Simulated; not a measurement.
# Cu2Rh4S8, a composed functional: a self-consistent calculation at fixed positions

Program: an electronic-structure code (development build), plane waves with its own PAW datasets. The cell is strained, with displaced atoms. It was generated, and needn't be a real material.

## Input

Lengths are in Å, energies in eV and positions fractional. Keys for the starting density, mixing and convergence are left out.

```yaml
crystal:
  lattice:
    - [0.001444, 4.88129, 4.878614]
    - [4.884011, -0.008393, 4.888452]
    - [4.871951, 4.879068, 0.003667]
  atoms:
    - { symbol: Cu, position: [0.004023, 0.998554, 0.989944] }
    - { symbol: Cu, position: [0.228133, 0.239855, 0.24512] }
    - { symbol: Rh, position: [0.615434, 0.619788, 0.680309] }
    - { symbol: Rh, position: [0.09737, 0.651789, 0.642731] }
    - { symbol: Rh, position: [0.616338, 0.6255, 0.106144] }
    - { symbol: Rh, position: [0.650046, 0.094668, 0.643908] }
    - { symbol: S, position: [0.411247, 0.35414, 0.379676] }
    - { symbol: S, position: [0.392398, 0.900689, 0.858592] }
    - { symbol: S, position: [0.382239, 0.367328, 0.845414] }
    - { symbol: S, position: [0.863787, 0.414518, 0.845164] }
    - { symbol: S, position: [0.876787, 0.360265, 0.383114] }
    - { symbol: S, position: [0.871921, 0.884529, 0.860945] }
    - { symbol: S, position: [0.381074, 0.824328, 0.398901] }
    - { symbol: S, position: [0.893888, 0.853611, 0.416218] }
kpoints:
  mp_grid: { grid: [3, 3, 3], shift: [0.5, 0.5, 0.5] }
magnetization:
  spin_polarized: false
scf:
  occupations: { method: fermi_dirac, width: 0.0781 }
  lower_state_search: "off"
hamiltonian:
  pseudopotentials: { kind: paw }
  xc:
    exchange: { pbe: { weight: 1.0, kappa: 0.749, mu: 0.2746 } }
    correlation: pbe
basis:
  ecutwfc: 420
```

## Result

- Free energy: -46352.1859 eV per cell, -3310.8704 eV per atom (its zero depends on the PAW datasets)
- Energy extrapolated to zero smearing: -46352.1037 eV per cell
- Valence electrons: 154
- k-points at the start of the run: 14
- Spin: not polarised

Electrons near each atom are the smooth valence density's integral over a sphere (radii in Å: Cu 1.40, Rh 1.40, S 1.32). The spheres may overlap, only waves up to 11 Å⁻¹ are summed, and the values aren't ionic charges.

| Atom | Electrons |
|---|---|
| Cu 1 | 18.86 |
| Cu 2 | 19.00 |
| Rh 3 | 16.68 |
| Rh 4 | 16.92 |
| Rh 5 | 16.44 |
| Rh 6 | 16.90 |
| S 7 | 5.33 |
| S 8 | 5.73 |
| S 9 | 5.51 |
| S 10 | 5.90 |
| S 11 | 5.55 |
| S 12 | 5.86 |
| S 13 | 5.47 |
| S 14 | 5.71 |

Long-wave Fourier components of the smooth valence density, as its integral over the cell times exp(-iG·r), in electrons:

| h k l | d, Å | Re | Im |
|---|---|---|---|
| 0 1 0 | 5.648 | 0.27 | 7.52 |
| 1 1 1 | 5.635 | -8.26 | -8.42 |
| 1 0 0 | 5.633 | 0.04 | 6.63 |
| 0 0 1 | 5.629 | 1.43 | 14.3 |
| 1 0 1 | 4.884 | -11.9 | -1.35 |
| 1 1 0 | 4.882 | 1.96 | -3.18 |
| 0 1 1 | 4.877 | -10.4 | 0.93 |
| 1 2 1 | 3.455 | 29.9 | 4.63 |
| 1 -1 0 | 3.455 | 32.2 | 0.00 |
| 0 1 -1 | 3.455 | 31.2 | -0.01 |
| 2 1 1 | 3.451 | 29.4 | 8.77 |
| 1 1 2 | 3.447 | 32.8 | 4.80 |
| 1 0 -1 | 3.446 | 30.1 | 1.91 |
| 1 -1 1 | 2.948 | 32.7 | -26.0 |

This state isn't known to be the ground state.
